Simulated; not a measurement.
# Ga2Th, r2SCAN: a self-consistent calculation at fixed positions

Program: an electronic-structure code (development build), plane waves with its own PAW datasets. The cell is a known structure type with other elements put in, then strained and with its atoms displaced. It was generated, and needn't be a real material.

## Input

Lengths are in Å, energies in eV and positions fractional. Keys for the starting density, mixing and convergence are left out.

```yaml
crystal:
  lattice:
    - [2.043058, 3.729279, 0.069198]
    - [-2.185107, 3.811291, 0.047595]
    - [0.021018, 0.065604, 4.029551]
  atoms:
    - { symbol: Ga, position: [0.297391, 0.283144, 0.553751] }
    - { symbol: Ga, position: [0.639887, 0.716802, 0.500079] }
    - { symbol: Th, position: [0.978712, 0.030417, 0.02416] }
kpoints:
  mp_grid: { grid: [5, 5, 5], shift: [0.0, 0.0, 0.0] }
magnetization:
  spin_polarized: false
scf:
  occupations: { method: cold, width: 0.2021 }
  lower_state_search: "off"
hamiltonian:
  pseudopotentials: { kind: paw }
  xc: r2scan
basis:
  ecutwfc: 500
```

## Result

- Free energy: -20826.2318 eV per cell, -6942.0773 eV per atom (its zero depends on the PAW datasets)
- Energy extrapolated to zero smearing: -20826.2338 eV per cell
- Valence electrons: 38
- k-points at the start of the run: 63
- Spin: not polarised

Electrons near each atom are the smooth valence density's integral over a sphere (radii in Å: Ga 1.40, Th 1.40). The spheres may overlap, only waves up to 11 Å⁻¹ are summed, and the values aren't ionic charges.

| Atom | Electrons |
|---|---|
| Ga 1 | 12.54 |
| Ga 2 | 12.50 |
| Th 3 | 8.53 |

Long-wave Fourier components of the smooth valence density, as its integral over the cell times exp(-iG·r), in electrons:

| h k l | d, Å | Re | Im |
|---|---|---|---|
| 0 0 1 | 4.028 | -14.2 | 2.54 |
| 1 1 0 | 3.767 | -9.74 | -3.41 |
| 0 1 0 | 3.748 | 1.20 | -1.07 |
| 1 0 0 | 3.626 | -4.18 | -1.19 |
| 1 1 1 | 2.796 | 14.3 | -0.33 |
| 0 1 1 | 2.752 | 9.16 | -2.10 |
| 0 1 -1 | 2.736 | 3.61 | -0.01 |
| 1 0 1 | 2.729 | 13.6 | 0.24 |
| 1 1 -1 | 2.708 | 16.7 | 5.58 |
| 1 0 -1 | 2.662 | 7.71 | 2.72 |
| 1 2 0 | 2.196 | 13.0 | 1.91 |
| 2 1 0 | 2.123 | 13.8 | 5.28 |
| 1 -1 0 | 2.113 | 14.8 | 3.14 |
| 0 0 2 | 2.014 | 13.3 | -4.65 |

This state isn't known to be the ground state.
